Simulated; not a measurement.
# C, a composed functional: a self-consistent calculation at fixed positions

Program: an electronic-structure code (development build), plane waves with its own PAW datasets. The system is an isolated atom, molecule or cluster in a periodic box.

## Input

Lengths are in Å, energies in eV and positions fractional. Keys for the starting density, mixing and convergence are left out.

```yaml
crystal:
  lattice:
    - [10.379988, 0.0, 0.0]
    - [0.0, 10.129392, 0.0]
    - [0.0, 0.0, 9.145446]
  atoms:
    - { symbol: C, position: [0.433919, 0.05491, 0.781325] }
kpoints:
  mp_grid: { grid: [1, 1, 1], shift: [0.0, 0.0, 0.0] }
magnetization:
  spin_polarized: false
scf:
  occupations: { method: fermi_dirac, width: 0.0897 }
  lower_state_search: "off"
hamiltonian:
  pseudopotentials: { kind: paw }
  xc: { exchange: rpbe, correlation: lda }
basis:
  ecutwfc: 420
```

## Result

- Free energy: -249.6563 eV per cell, -249.6563 eV per atom (its zero depends on the PAW datasets)
- Energy extrapolated to zero smearing: -249.4850 eV per cell
- Valence electrons: 4
- k-points at the start of the run: 1
- Spin: not polarised

Electrons near each atom are the smooth valence density's integral over a sphere (radii in Å: C 1.06). The spheres may overlap, only waves up to 11 Å⁻¹ are summed, and the values aren't ionic charges.

| Atom | Electrons |
|---|---|
| C 1 | 2.87 |

Long-wave Fourier components of the smooth valence density, as its integral over the cell times exp(-iG·r), in electrons:

| h k l | d, Å | Re | Im |
|---|---|---|---|
| 1 0 0 | 10.380 | -3.44 | -1.52 |
| 0 1 0 | 10.129 | 3.53 | -1.27 |
| 0 0 1 | 9.145 | 0.72 | 3.63 |
| 1 1 0 | 7.250 | -3.53 | -0.25 |
| 1 -1 0 | 7.250 | -2.56 | -2.44 |
| 1 0 1 | 6.862 | 0.76 | -3.40 |
| 1 0 -1 | 6.862 | -2.00 | 2.85 |
| 0 1 1 | 6.788 | 1.79 | 2.98 |
| 0 1 -1 | 6.788 | -0.51 | -3.44 |
| 1 1 1 | 5.681 | -0.41 | -3.26 |
| 1 1 -1 | 5.681 | -0.87 | 3.16 |
| 1 -1 1 | 5.681 | 1.75 | -2.77 |
| 1 -1 -1 | 5.681 | -2.68 | 1.89 |
| 2 0 0 | 5.190 | 2.13 | 2.33 |

This state isn't known to be the ground state.
